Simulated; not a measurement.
# Hf2Co4, PBE: a self-consistent calculation at fixed positions

Program: an electronic-structure code (development build), plane waves with its own PAW datasets. The cell is strained, with displaced atoms. It was generated, and needn't be a real material.

## Input

Lengths are in Å, energies in eV and positions fractional. Keys for the starting density, mixing and convergence are left out.

```yaml
crystal:
  lattice:
    - [-0.00081, 3.494572, 3.507148]
    - [3.511444, -0.003426, 3.509764]
    - [3.518175, 3.503919, -0.010156]
  atoms:
    - { symbol: Hf, position: [0.971429, 0.072676, 0.968039] }
    - { symbol: Hf, position: [0.268504, 0.252813, 0.257177] }
    - { symbol: Co, position: [0.635266, 0.625372, 0.639438] }
    - { symbol: Co, position: [0.211393, 0.649079, 0.598653] }
    - { symbol: Co, position: [0.67112, 0.604443, 0.137851] }
    - { symbol: Co, position: [0.605575, 0.071058, 0.626695] }
kpoints:
  mp_grid: { grid: [5, 5, 5], shift: [0.5, 0.0, 0.0] }
magnetization:
  spin_polarized: false
scf:
  occupations: { method: fermi_dirac }
  lower_state_search: "off"
hamiltonian:
  pseudopotentials: { kind: paw }
  xc: pbe
basis:
  ecutwfc: 420
```

## Result

- Free energy: -51948.1319 eV per cell, -8658.0220 eV per atom (its zero depends on the PAW datasets)
- Energy extrapolated to zero smearing: -51947.9835 eV per cell
- Valence electrons: 120
- k-points at the start of the run: 63
- Spin: not polarised

Electrons near each atom are the smooth valence density's integral over a sphere (radii in Å: Hf 1.40, Co 1.39). The spheres may overlap, only waves up to 11 Å⁻¹ are summed, and the values aren't ionic charges.

| Atom | Electrons |
|---|---|
| Hf 1 | 24.11 |
| Hf 2 | 24.04 |
| Co 3 | 17.23 |
| Co 4 | 16.96 |
| Co 5 | 16.92 |
| Co 6 | 17.03 |

Long-wave Fourier components of the smooth valence density, as its integral over the cell times exp(-iG·r), in electrons:

| h k l | d, Å | Re | Im |
|---|---|---|---|
| 0 0 1 | 4.063 | -2.43 | 2.29 |
| 0 1 0 | 4.053 | 1.00 | -5.30 |
| 1 0 0 | 4.048 | -6.32 | 1.61 |
| 1 1 1 | 4.047 | 4.83 | 2.41 |
| 0 1 1 | 3.515 | -6.73 | -4.31 |
| 1 1 0 | 3.514 | -0.99 | -7.07 |
| 1 0 1 | 3.501 | 8.24 | 8.57 |
| 1 0 -1 | 2.488 | 32.9 | 10.1 |
| 0 1 -1 | 2.485 | 27.2 | -17.5 |
| 1 1 2 | 2.483 | 28.7 | 5.69 |
| 1 2 1 | 2.482 | 28.6 | -25.2 |
| 1 -1 0 | 2.478 | 27.1 | 8.82 |
| 2 1 1 | 2.475 | 32.0 | 9.99 |
| 1 1 -1 | 2.122 | 18.4 | -32.6 |

This state isn't known to be the ground state.
